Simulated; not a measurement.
# TlO2Cs2, PBE0: a self-consistent calculation at fixed positions

Program: an electronic-structure code (development build), plane waves with its own PAW datasets. The cell is a known structure type with other elements put in, at an estimated volume. It was generated, and needn't be a real material.

## Input

Lengths are in Å, energies in eV and positions fractional. Keys for the starting density, mixing and convergence are left out.

```yaml
crystal:
  lattice:
    - [0.0, 4.169661, 0.0]
    - [4.169661, 0.0, 0.0]
    - [2.08483, 2.08483, -7.172239]
  atoms:
    - { symbol: Tl, position: [0.0, 0.0, 0.0] }
    - { symbol: O, position: [0.1387, 0.1387, 0.7226] }
    - { symbol: O, position: [0.8613, 0.8613, 0.2774] }
    - { symbol: Cs, position: [0.333, 0.333, 0.334] }
    - { symbol: Cs, position: [0.667, 0.667, 0.666] }
kpoints:
  mp_grid: { grid: [3, 3, 2], shift: [0, 0, 0] }
magnetization:
  spin_polarized: false
scf:
  occupations: { method: fermi_dirac }
hamiltonian:
  pseudopotentials: { kind: paw }
  xc: pbe0
basis:
  ecutwfc: 420
```

## Result

The hybrid ran on the mesh above. Its free energy and density were then corrected to a 5×5×3 mesh, by adding the change that a PBE run showed between the two meshes.

- Free energy: -23926.6904 eV per cell, -4785.3381 eV per atom (its zero depends on the PAW datasets)
- Valence electrons: 43
- k-points at the start of the run: 8
- Spin: not polarised

Electrons near each atom are the smooth valence density's integral over a sphere (radii in Å: Tl 1.40, O 0.95, Cs 1.40). The spheres may overlap, only waves up to 11 Å⁻¹ are summed, and the values aren't ionic charges.

| Atom | Electrons |
|---|---|
| Tl 1 | 11.54 |
| O 2 | 5.62 |
| O 3 | 5.62 |
| Cs 4 | 6.74 |
| Cs 5 | 6.74 |

Long-wave Fourier components of the smooth valence density, as its integral over the cell times exp(-iG·r), in electrons:

| h k l | d, Å | Re | Im |
|---|---|---|---|
| 0 0 1 | 7.172 | 2.04 | 0.00 |
| 0 1 0 | 4.004 | 10.9 | 0.00 |
| 0 1 1 | 4.004 | 10.9 | 0.00 |
| 1 0 0 | 4.004 | 10.9 | 0.00 |
| 1 0 1 | 4.004 | 10.9 | 0.00 |
| 0 0 2 | 3.586 | -5.59 | 0.00 |
| 0 1 -1 | 3.143 | 5.59 | 0.00 |
| 1 0 -1 | 3.143 | 5.59 | 0.00 |
| 0 1 2 | 3.143 | 5.59 | 0.00 |
| 1 0 2 | 3.143 | 5.59 | 0.00 |
| 1 1 1 | 2.948 | 21.5 | 0.00 |
| 1 -1 0 | 2.948 | 21.5 | 0.00 |
| 1 1 0 | 2.727 | 2.30 | 0.00 |
| 1 1 2 | 2.727 | 2.30 | 0.00 |

This state isn't known to be the ground state.
